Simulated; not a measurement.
# Sr4Sn2S8, r2SCAN: a self-consistent calculation at fixed positions

Program: an electronic-structure code (development build), plane waves with its own PAW datasets. The cell matches entry 1536641 of the Crystallography Open Database, at 1.038 times its volume per atom.

## Input

Lengths are in Å, energies in eV and positions fractional. Keys for the starting density, mixing and convergence are left out.

```yaml
crystal:
  lattice:
    - [-10.100028, 0.0, 0.0]
    - [0.0, -5.219073, 3.666259]
    - [0.0, 5.219073, 3.666259]
  atoms:
    - { symbol: Sr, position: [0.0, 0.20747, 0.20747] }
    - { symbol: Sr, position: [0.5, 0.20747, 0.20747] }
    - { symbol: Sr, position: [0.75, 0.47938, 0.85786] }
    - { symbol: Sr, position: [0.25, 0.85786, 0.47938] }
    - { symbol: Sn, position: [0.75, 0.90394, 0.45694] }
    - { symbol: Sn, position: [0.25, 0.45694, 0.90394] }
    - { symbol: S, position: [0.9438, 0.09856, 0.64564] }
    - { symbol: S, position: [0.0562, 0.64564, 0.09856] }
    - { symbol: S, position: [0.5562, 0.09856, 0.64564] }
    - { symbol: S, position: [0.4438, 0.64564, 0.09856] }
    - { symbol: S, position: [0.75, 0.5092, 0.3848] }
    - { symbol: S, position: [0.25, 0.3848, 0.5092] }
    - { symbol: S, position: [0.75, 0.9522, 0.0936] }
    - { symbol: S, position: [0.25, 0.0936, 0.9522] }
kpoints:
  mp_grid: { grid: [2, 3, 3], shift: [0.5, 0.5, 0.5] }
magnetization:
  spin_polarized: false
scf:
  occupations: { method: methfessel_paxton, width: 0.021 }
  lower_state_search: "off"
hamiltonian:
  pseudopotentials: { kind: paw }
  xc: r2scan
basis:
  ecutwfc: 500
```

## Result

- Free energy: -33567.0939 eV per cell, -2397.6496 eV per atom (its zero depends on the PAW datasets)
- Energy extrapolated to zero smearing: -33567.0939 eV per cell
- Valence electrons: 116
- k-points at the start of the run: 4
- Spin: not polarised

Electrons near each atom are the smooth valence density's integral over a sphere (radii in Å: Sr 1.40, Sn 1.40, S 1.32). The spheres may overlap, only waves up to 11 Å⁻¹ are summed, and the values aren't ionic charges.

| Atom | Electrons |
|---|---|
| Sr 1 | 7.98 |
| Sr 2 | 7.98 |
| Sr 3 | 7.97 |
| Sr 4 | 7.97 |
| Sn 5 | 12.36 |
| Sn 6 | 12.36 |
| S 7 | 5.34 |
| S 8 | 5.34 |
| S 9 | 5.34 |
| S 10 | 5.34 |
| S 11 | 5.37 |
| S 12 | 5.37 |
| S 13 | 5.41 |
| S 14 | 5.41 |

Long-wave Fourier components of the smooth valence density, as the integral over the cell of the density times exp(-iG·r), in electrons:

| h k l | d, Å | Re | Im |
|---|---|---|---|
| 0 1 0 | 6.000 | 1.91 | -8.61 |
| 0 0 1 | 6.000 | 1.91 | -8.61 |
| 0 1 -1 | 5.219 | -22.5 | 0.00 |
| 1 1 0 | 5.159 | -5.66 | 12.3 |
| 1 -1 0 | 5.159 | 5.66 | 12.3 |
| 1 0 1 | 5.159 | 5.66 | -12.3 |
| 1 0 -1 | 5.159 | -5.66 | -12.3 |
| 2 0 0 | 5.050 | -26.4 | 0.00 |
| 1 1 -1 | 4.637 | -1.36 | 0.00 |
| 1 -1 1 | 4.637 | 1.36 | 0.00 |
| 2 0 1 | 3.864 | 7.61 | -13.6 |
| 2 0 -1 | 3.864 | 7.61 | 13.6 |
| 2 1 0 | 3.864 | 7.61 | -13.6 |
| 2 -1 0 | 3.864 | 7.61 | 13.6 |

This state isn't known to be the ground state.
